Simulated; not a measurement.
# Ba3MgTa2O9, PBEsol: a self-consistent calculation at fixed positions

Program: an electronic-structure code (development build), plane waves with its own PAW datasets. The cell is strained, with displaced atoms. It was generated, and needn't be a real material.

## Input

Lengths are in Å, energies in eV and positions fractional. Keys for the starting density, mixing and convergence are left out.

```yaml
crystal:
  lattice:
    - [5.847208, -0.027881, -0.064575]
    - [-2.947745, 5.138595, 0.035576]
    - [-0.079336, 0.004665, 7.378644]
  atoms:
    - { symbol: Ba, position: [0.344449, 0.678281, 0.666001] }
    - { symbol: Ba, position: [0.666116, 0.333235, 0.331471] }
    - { symbol: Ba, position: [0.996126, 0.996506, 0.002904] }
    - { symbol: Mg, position: [0.001216, 0.000956, 0.499107] }
    - { symbol: Ta, position: [0.339342, 0.665785, 0.174908] }
    - { symbol: Ta, position: [0.665068, 0.335092, 0.817975] }
    - { symbol: O, position: [0.508156, 0.004209, 0.000634] }
    - { symbol: O, position: [0.998745, 0.505065, 0.002864] }
    - { symbol: O, position: [0.500674, 0.495983, 0.996105] }
    - { symbol: O, position: [0.170266, 0.342246, 0.325303] }
    - { symbol: O, position: [0.659992, 0.828624, 0.322945] }
    - { symbol: O, position: [0.175531, 0.829231, 0.322281] }
    - { symbol: O, position: [0.340495, 0.165412, 0.673288] }
    - { symbol: O, position: [0.826022, 0.655411, 0.678409] }
    - { symbol: O, position: [0.824181, 0.160522, 0.670599] }
kpoints:
  mp_grid: { grid: [4, 4, 3], shift: [0.5, 0.5, 0.0] }
magnetization:
  spin_polarized: false
scf:
  occupations: { method: fermi_dirac, width: 0.0282 }
  lower_state_search: "off"
hamiltonian:
  pseudopotentials: { kind: paw }
  xc: pbesol
basis:
  ecutwfc: 420
```

## Result

- Free energy: -44183.1865 eV per cell, -2945.5458 eV per atom (its zero depends on the PAW datasets)
- Energy extrapolated to zero smearing: -44183.1865 eV per cell
- Valence electrons: 120
- k-points at the start of the run: 24
- Spin: not polarised

Electrons near each atom are the smooth valence density's integral over a sphere (radii in Å: Ba 1.40, Mg 1.40, Ta 1.40, O 0.95). The spheres may overlap, only waves up to 11 Å⁻¹ are summed, and the values aren't ionic charges.

| Atom | Electrons |
|---|---|
| Ba 1 | 7.35 |
| Ba 2 | 7.35 |
| Ba 3 | 7.36 |
| Mg 4 | 9.29 |
| Ta 5 | 11.57 |
| Ta 6 | 11.61 |
| O 7 | 5.66 |
| O 8 | 5.66 |
| O 9 | 5.66 |
| O 10 | 5.66 |
| O 11 | 5.69 |
| O 12 | 5.65 |
| O 13 | 5.69 |
| O 14 | 5.68 |
| O 15 | 5.65 |

Long-wave Fourier components of the smooth valence density, as its integral over the cell times exp(-iG·r), in electrons:

| h k l | d, Å | Re | Im |
|---|---|---|---|
| 0 0 1 | 7.377 | 2.27 | -0.17 |
| 0 1 0 | 5.125 | -1.54 | 0.45 |
| 1 -1 0 | 5.099 | -1.75 | -0.04 |
| 1 0 0 | 5.057 | -3.24 | 0.88 |
| 1 -1 -1 | 4.233 | -24.6 | -0.19 |
| 0 1 1 | 4.211 | 2.22 | 0.76 |
| 1 0 -1 | 4.207 | 3.43 | 0.85 |
| 0 1 -1 | 4.207 | -24.6 | 0.24 |
| 1 -1 1 | 4.157 | 3.69 | -0.12 |
| 1 0 1 | 4.136 | -24.6 | -0.38 |
| 0 0 2 | 3.689 | -4.97 | -0.83 |
| 1 -1 -2 | 3.017 | 1.92 | -0.07 |
| 1 0 -2 | 3.006 | 16.7 | -0.52 |
| 0 1 2 | 2.995 | 16.5 | -1.03 |

This state isn't known to be the ground state.
